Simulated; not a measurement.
# FeF6RbK, r2SCAN: a self-consistent calculation at fixed positions

Program: an electronic-structure code (development build), plane waves with its own PAW datasets. The cell is a crystal's, with a point defect. It was generated, and needn't be a real material.

## Input

Lengths are in Å, energies in eV and positions fractional. Keys for the starting density, mixing and convergence are left out.

```yaml
crystal:
  lattice:
    - [-0.128946, 4.622789, 4.266238]
    - [4.316526, 0.057706, 4.079585]
    - [4.422094, 4.541705, -0.047862]
  atoms:
    - { symbol: Fe, position: [0.98645, 0.996411, 0.010369] }
    - { symbol: F, position: [0.791674, 0.240063, 0.179351] }
    - { symbol: F, position: [0.214452, 0.799429, 0.199552] }
    - { symbol: F, position: [0.219055, 0.779708, 0.787636] }
    - { symbol: F, position: [0.795025, 0.237407, 0.775389] }
    - { symbol: F, position: [0.206576, 0.199071, 0.818731] }
    - { symbol: F, position: [0.755611, 0.790068, 0.233733] }
    - { symbol: Rb, position: [0.734144, 0.757791, 0.747073] }
    - { symbol: K, position: [0.499768, 0.487658, 0.523798] }
kpoints:
  mp_grid: { grid: [4, 4, 4], shift: [0.5, 0.0, 0.5] }
magnetization:
  spin_polarized: false
scf:
  occupations: { method: methfessel_paxton, width: 0.1372 }
  lower_state_search: "off"
hamiltonian:
  pseudopotentials: { kind: paw }
  xc: r2scan
total_charge: -1
basis:
  ecutwfc: 500
```

## Result

- Free energy: -14167.4437 eV per cell, -1574.1604 eV per atom (its zero depends on the PAW datasets)
- Energy extrapolated to zero smearing: -14167.4317 eV per cell
- Valence electrons: 77
- k-points at the start of the run: 32
- Spin: not polarised

Electrons near each atom are the smooth valence density's integral over a sphere (radii in Å: Fe 1.40, F 0.96, Rb 1.40, K 1.40). The spheres may overlap, only waves up to 11 Å⁻¹ are summed, and the values aren't ionic charges.

| Atom | Electrons |
|---|---|
| Fe 1 | 16.99 |
| F 2 | 6.76 |
| F 3 | 6.73 |
| F 4 | 6.73 |
| F 5 | 6.74 |
| F 6 | 6.78 |
| F 7 | 6.77 |
| Rb 8 | 7.46 |
| K 9 | 7.94 |

Long-wave Fourier components of the smooth valence density, as its integral over the cell times exp(-iG·r), in electrons:

| h k l | d, Å | Re | Im |
|---|---|---|---|
| 1 0 0 | 5.223 | 14.3 | 7.71 |
| 0 0 1 | 5.096 | 17.5 | 6.78 |
| 1 1 1 | 5.014 | 16.3 | -5.58 |
| 0 1 0 | 4.924 | 14.8 | 5.88 |
| 1 0 1 | 4.552 | 28.0 | -1.70 |
| 0 1 1 | 4.429 | 27.7 | -3.47 |
| 1 1 0 | 4.191 | 27.2 | -3.17 |
| 1 -1 0 | 3.180 | 11.5 | 0.75 |
| 1 1 2 | 3.168 | 13.0 | -4.20 |
| 2 1 1 | 3.133 | 12.0 | 1.35 |
| 1 0 -1 | 3.130 | 12.8 | 0.06 |
| 0 1 -1 | 3.036 | 11.9 | 0.14 |
| 1 2 1 | 2.965 | 10.8 | -0.79 |
| 2 0 1 | 2.759 | 1.30 | -1.91 |

This state isn't known to be the ground state.
